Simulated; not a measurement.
# Sr2Sn3Ag4, PBE: a self-consistent calculation at fixed positions

Program: an electronic-structure code (development build), plane waves with its own PAW datasets. The cell is a crystal's, with a point defect. It was generated, and needn't be a real material.

## Input

Lengths are in Å, energies in eV and positions fractional. Keys for the starting density, mixing and convergence are left out.

```yaml
crystal:
  lattice:
    - [-2.266787, 2.32202, 5.897144]
    - [4.591761, 0.002078, 0.022338]
    - [0.004157, 9.16134, 0.052113]
  atoms:
    - { symbol: Sr, position: [0.919969, 0.937516, 0.038098] }
    - { symbol: Sr, position: [0.979527, 0.057922, 0.487613] }
    - { symbol: Sn, position: [0.757921, 0.334129, 0.338956] }
    - { symbol: Sn, position: [0.819003, 0.399535, 0.820439] }
    - { symbol: Sn, position: [0.256271, 0.663919, 0.702931] }
    - { symbol: Ag, position: [0.545853, 0.26802, 0.614385] }
    - { symbol: Ag, position: [0.511791, 0.259872, 0.14485] }
    - { symbol: Ag, position: [0.51195, 0.78362, 0.88201] }
    - { symbol: Ag, position: [0.506338, 0.73959, 0.378196] }
kpoints:
  mp_grid: { grid: [3, 4, 2], shift: [0.0, 0.5, 0.5] }
magnetization:
  spin_polarized: false
scf:
  occupations: { method: fermi_dirac }
  lower_state_search: "off"
hamiltonian:
  pseudopotentials: { kind: paw }
  xc: pbe
basis:
  ecutwfc: 420
```

## Result

- Free energy: -55523.6286 eV per cell, -6169.2921 eV per atom (its zero depends on the PAW datasets)
- Energy extrapolated to zero smearing: -55523.5526 eV per cell
- Valence electrons: 138
- k-points at the start of the run: 12
- Spin: not polarised

Electrons near each atom are the smooth valence density's integral over a sphere (radii in Å: Sr 1.40, Sn 1.40, Ag 1.40). The spheres may overlap, only waves up to 11 Å⁻¹ are summed, and the values aren't ionic charges.

| Atom | Electrons |
|---|---|
| Sr 1 | 8.05 |
| Sr 2 | 8.05 |
| Sn 3 | 12.55 |
| Sn 4 | 12.40 |
| Sn 5 | 12.38 |
| Ag 6 | 18.23 |
| Ag 7 | 18.00 |
| Ag 8 | 18.01 |
| Ag 9 | 18.10 |

Long-wave Fourier components of the smooth valence density, as its integral over the cell times exp(-iG·r), in electrons:

| h k l | d, Å | Re | Im |
|---|---|---|---|
| 0 0 1 | 8.507 | -7.50 | 7.63 |
| 1 0 1 | 5.998 | 12.7 | 6.41 |
| 1 0 0 | 5.895 | -47.3 | 23.7 |
| 0 1 0 | 4.293 | -7.67 | -6.30 |
| 1 0 2 | 4.286 | -9.16 | 3.45 |
| 1 -1 0 | 4.265 | -18.5 | -0.32 |
| 0 0 2 | 4.253 | -7.64 | 10.2 |
| 1 0 -1 | 4.174 | -6.40 | -2.47 |
| 0 1 1 | 4.055 | -7.23 | -1.19 |
| 1 -1 1 | 4.040 | -3.00 | -15.6 |
| 0 1 -1 | 3.643 | 14.7 | 12.5 |
| 1 -1 -1 | 3.619 | 8.78 | 12.2 |
| 0 1 2 | 3.244 | -17.2 | -0.58 |
| 1 -1 2 | 3.241 | -20.2 | -1.82 |

This state isn't known to be the ground state.
